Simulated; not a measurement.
# Pb6Th2, PBE: a self-consistent calculation at fixed positions

Program: an electronic-structure code (development build), plane waves with its own PAW datasets. The cell is strained, with displaced atoms. It was generated, and needn't be a real material.

## Input

Lengths are in Å, energies in eV and positions fractional. Keys for the starting density, mixing and convergence are left out.

```yaml
crystal:
  lattice:
    - [4.941126, 0.004155, -4.813411]
    - [-0.056225, 4.940468, -0.06038]
    - [4.882477, -0.116605, 4.754762]
  atoms:
    - { symbol: Pb, position: [0.234534, 0.522871, 0.780432] }
    - { symbol: Pb, position: [0.815876, 0.434329, 0.280401] }
    - { symbol: Pb, position: [0.998497, 0.007455, 0.452476] }
    - { symbol: Pb, position: [0.531322, 0.948266, 0.933733] }
    - { symbol: Pb, position: [0.183693, 0.630899, 0.284248] }
    - { symbol: Pb, position: [0.741616, 0.489647, 0.720655] }
    - { symbol: Th, position: [0.045494, 0.005856, 0.00475] }
    - { symbol: Th, position: [0.486945, 0.029726, 0.510682] }
kpoints:
  mp_grid: { grid: [3, 4, 3], shift: [0.5, 0.5, 0.5] }
magnetization:
  spin_polarized: false
scf:
  occupations: { method: fermi_dirac }
  lower_state_search: "off"
hamiltonian:
  pseudopotentials: { kind: paw }
  xc: pbe
basis:
  ecutwfc: 420
```

## Result

- Free energy: -97902.1304 eV per cell, -12237.7663 eV per atom (its zero depends on the PAW datasets)
- Energy extrapolated to zero smearing: -97902.0315 eV per cell
- Valence electrons: 108
- k-points at the start of the run: 18
- Spin: not polarised

Electrons near each atom are the smooth valence density's integral over a sphere (radii in Å: Pb 1.40, Th 1.40). The spheres may overlap, only waves up to 11 Å⁻¹ are summed, and the values aren't ionic charges.

| Atom | Electrons |
|---|---|
| Pb 1 | 12.15 |
| Pb 2 | 12.26 |
| Pb 3 | 12.40 |
| Pb 4 | 12.17 |
| Pb 5 | 12.44 |
| Pb 6 | 12.12 |
| Th 7 | 8.64 |
| Th 8 | 8.55 |

Long-wave Fourier components of the smooth valence density, as its integral over the cell times exp(-iG·r), in electrons:

| h k l | d, Å | Re | Im |
|---|---|---|---|
| 1 0 0 | 6.896 | 10.2 | -0.91 |
| 0 0 1 | 6.810 | -5.25 | 1.80 |
| 0 1 0 | 4.938 | -2.68 | 5.70 |
| 1 0 1 | 4.911 | -7.59 | -19.7 |
| 1 0 -1 | 4.783 | -6.02 | 12.6 |
| 0 1 -1 | 4.064 | 1.22 | 6.46 |
| 1 1 0 | 4.019 | 5.24 | -3.57 |
| 1 -1 0 | 4.011 | -17.3 | -1.48 |
| 0 1 1 | 3.935 | 3.35 | 1.15 |
| 1 -1 1 | 3.523 | -7.31 | 13.3 |
| 1 1 -1 | 3.479 | -6.83 | 8.89 |
| 2 0 0 | 3.448 | -3.15 | -7.61 |
| 1 1 1 | 3.443 | -7.92 | -8.06 |
| 0 0 2 | 3.405 | -9.25 | 16.6 |

This state isn't known to be the ground state.
